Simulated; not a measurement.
# Rh2AuSi2, ωPBEh: a self-consistent calculation at fixed positions

Program: an electronic-structure code (development build), plane waves with its own PAW datasets. The cell is a known structure type with other elements put in, then strained and with its atoms displaced. It was generated, and needn't be a real material.

## Input

Lengths are in Å, energies in eV and positions fractional. Keys for the starting density, mixing and convergence are left out.

```yaml
crystal:
  lattice:
    - [0.135242, 3.947225, 0.033255]
    - [3.933969, 0.135242, 0.051711]
    - [1.970879, 2.000251, -4.739384]
  atoms:
    - { symbol: Rh, position: [0.784199, 0.256317, 0.471653] }
    - { symbol: Rh, position: [0.240327, 0.731988, 0.529596] }
    - { symbol: Au, position: [0.993267, 0.990083, 0.018559] }
    - { symbol: Si, position: [0.427796, 0.37364, 0.219587] }
    - { symbol: Si, position: [0.64592, 0.602206, 0.754136] }
kpoints:
  mp_grid: { grid: [3, 3, 3], shift: [0, 0, 0] }
magnetization:
  spin_polarized: false
scf:
  occupations: { method: fermi_dirac }
hamiltonian:
  pseudopotentials: { kind: paw }
  xc: wpbeh
basis:
  ecutwfc: 420
```

## Result

The hybrid ran on the mesh above. Its free energy and density were then corrected to a 5×5×4 mesh, by adding the change that a PBE run showed between the two meshes.

- Free energy: -27221.8234 eV per cell, -5444.3647 eV per atom (its zero depends on the PAW datasets)
- Valence electrons: 61
- k-points at the start of the run: 14
- Spin: not polarised

Electrons near each atom are the smooth valence density's integral over a sphere (radii in Å: Rh 1.40, Au 1.40, Si 1.40). The spheres may overlap, only waves up to 11 Å⁻¹ are summed, and the values aren't ionic charges.

| Atom | Electrons |
|---|---|
| Rh 1 | 16.73 |
| Rh 2 | 16.71 |
| Au 3 | 17.77 |
| Si 4 | 3.99 |
| Si 5 | 4.21 |

Long-wave Fourier components of the smooth valence density, as its integral over the cell times exp(-iG·r), in electrons:

| h k l | d, Å | Re | Im |
|---|---|---|---|
| 0 0 1 | 4.780 | -11.7 | -1.64 |
| 0 1 0 | 3.665 | 9.13 | 0.58 |
| 1 0 0 | 3.663 | 14.4 | 0.92 |
| 1 0 1 | 3.623 | 12.2 | -0.75 |
| 0 1 1 | 3.599 | 8.48 | -1.20 |
| 1 1 1 | 2.881 | -7.53 | 0.63 |
| 1 -1 0 | 2.691 | -7.28 | 1.51 |
| 0 1 -1 | 2.506 | 14.8 | 1.94 |
| 1 1 0 | 2.501 | 27.4 | 0.29 |
| 1 0 -1 | 2.497 | 4.50 | 1.79 |
| 1 0 2 | 2.459 | 6.01 | -1.54 |
| 0 1 2 | 2.444 | 14.8 | -1.36 |
| 1 1 2 | 2.435 | 26.6 | -2.02 |
| 0 0 2 | 2.390 | 24.1 | -2.40 |

This state isn't known to be the ground state.
